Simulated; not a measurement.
# Hg2In4S8, a composed functional: a self-consistent calculation at fixed positions

Program: an electronic-structure code (development build), plane waves with its own PAW datasets. The cell is a slab in vacuum. It was generated, and needn't be a real material.

## Input

Lengths are in Å, energies in eV and positions fractional. Keys for the starting density, mixing and convergence are left out.

```yaml
crystal:
  lattice:
    - [7.604003, 0.0, 0.0]
    - [3.641483, -6.610023, 0.0]
    - [0.0, 0.0, 22.40644498]
  atoms:
    - { symbol: Hg, position: [0.970635, 0.07542, 0.37935514] }
    - { symbol: Hg, position: [0.344898, 0.391074, 0.44568377] }
    - { symbol: In, position: [0.84677, 0.907253, 0.56071564] }
    - { symbol: In, position: [0.687637, 0.701122, 0.41059956] }
    - { symbol: In, position: [0.334279, 0.918224, 0.56567949] }
    - { symbol: In, position: [0.818686, 0.448753, 0.55734486] }
    - { symbol: S, position: [0.516542, 0.602412, 0.48802384] }
    - { symbol: S, position: [0.039092, 0.064009, 0.49219325] }
    - { symbol: S, position: [0.976347, 0.589723, 0.47951011] }
    - { symbol: S, position: [0.136018, 0.811573, 0.62064486] }
    - { symbol: S, position: [0.65093, 0.775169, 0.60617076] }
    - { symbol: S, position: [0.166183, 0.244675, 0.61558346] }
    - { symbol: S, position: [0.522331, 0.031642, 0.49245179] }
    - { symbol: S, position: [0.689033, 0.281725, 0.61261686] }
kpoints:
  mp_grid: { grid: [3, 3, 1], shift: [0.5, 0.5, 0.0] }
magnetization:
  spin_polarized: false
scf:
  occupations: { method: fermi_dirac }
  lower_state_search: "off"
hamiltonian:
  pseudopotentials: { kind: paw }
  xc: { exchange: { rpbe: 0.29, rpw86: 0.71 }, correlation: pbe }
efield:
  axis: 3
  dipole_correction: true
basis:
  ecutwfc: 420
```

## Result

- Free energy: -57592.3218 eV per cell, -4113.7373 eV per atom (its zero depends on the PAW datasets)
- Energy extrapolated to zero smearing: -57592.0908 eV per cell
- Valence electrons: 140
- k-points at the start of the run: 5
- Spin: not polarised

Electrons near each atom are the smooth valence density's integral over a sphere (radii in Å: Hg 1.40, In 1.40, S 1.32). The spheres may overlap, only waves up to 11 Å⁻¹ are summed, and the values aren't ionic charges.

| Atom | Electrons |
|---|---|
| Hg 1 | 18.45 |
| Hg 2 | 18.46 |
| In 3 | 11.53 |
| In 4 | 11.40 |
| In 5 | 11.77 |
| In 6 | 11.64 |
| S 7 | 5.34 |
| S 8 | 5.24 |
| S 9 | 5.34 |
| S 10 | 5.28 |
| S 11 | 5.54 |
| S 12 | 5.12 |
| S 13 | 5.27 |
| S 14 | 5.19 |

Long-wave Fourier components of the smooth valence density, as its integral over the cell times exp(-iG·r), in electrons:

| h k l | d, Å | Re | Im |
|---|---|---|---|
| 0 0 1 | 22.406 | -121 | 1.20 |
| 0 0 2 | 11.203 | 73.3 | -2.32 |
| 0 0 3 | 7.469 | -19.5 | 3.41 |
| 1 0 0 | 6.660 | 9.66 | 10.1 |
| 0 1 0 | 6.610 | 10.4 | 1.80 |
| 1 1 0 | 6.522 | 5.20 | -10.9 |
| 1 0 1 | 6.384 | -5.40 | -11.9 |
| 1 0 -1 | 6.384 | -5.04 | -3.91 |
| 0 1 1 | 6.340 | -12.1 | -1.68 |
| 0 1 -1 | 6.340 | 0.08 | -3.12 |
| 1 1 1 | 6.262 | 2.58 | 2.20 |
| 1 1 -1 | 6.262 | -5.69 | 13.7 |
| 1 0 2 | 5.725 | -2.19 | 5.81 |
| 1 0 -2 | 5.725 | -7.69 | -0.94 |

This state isn't known to be the ground state.
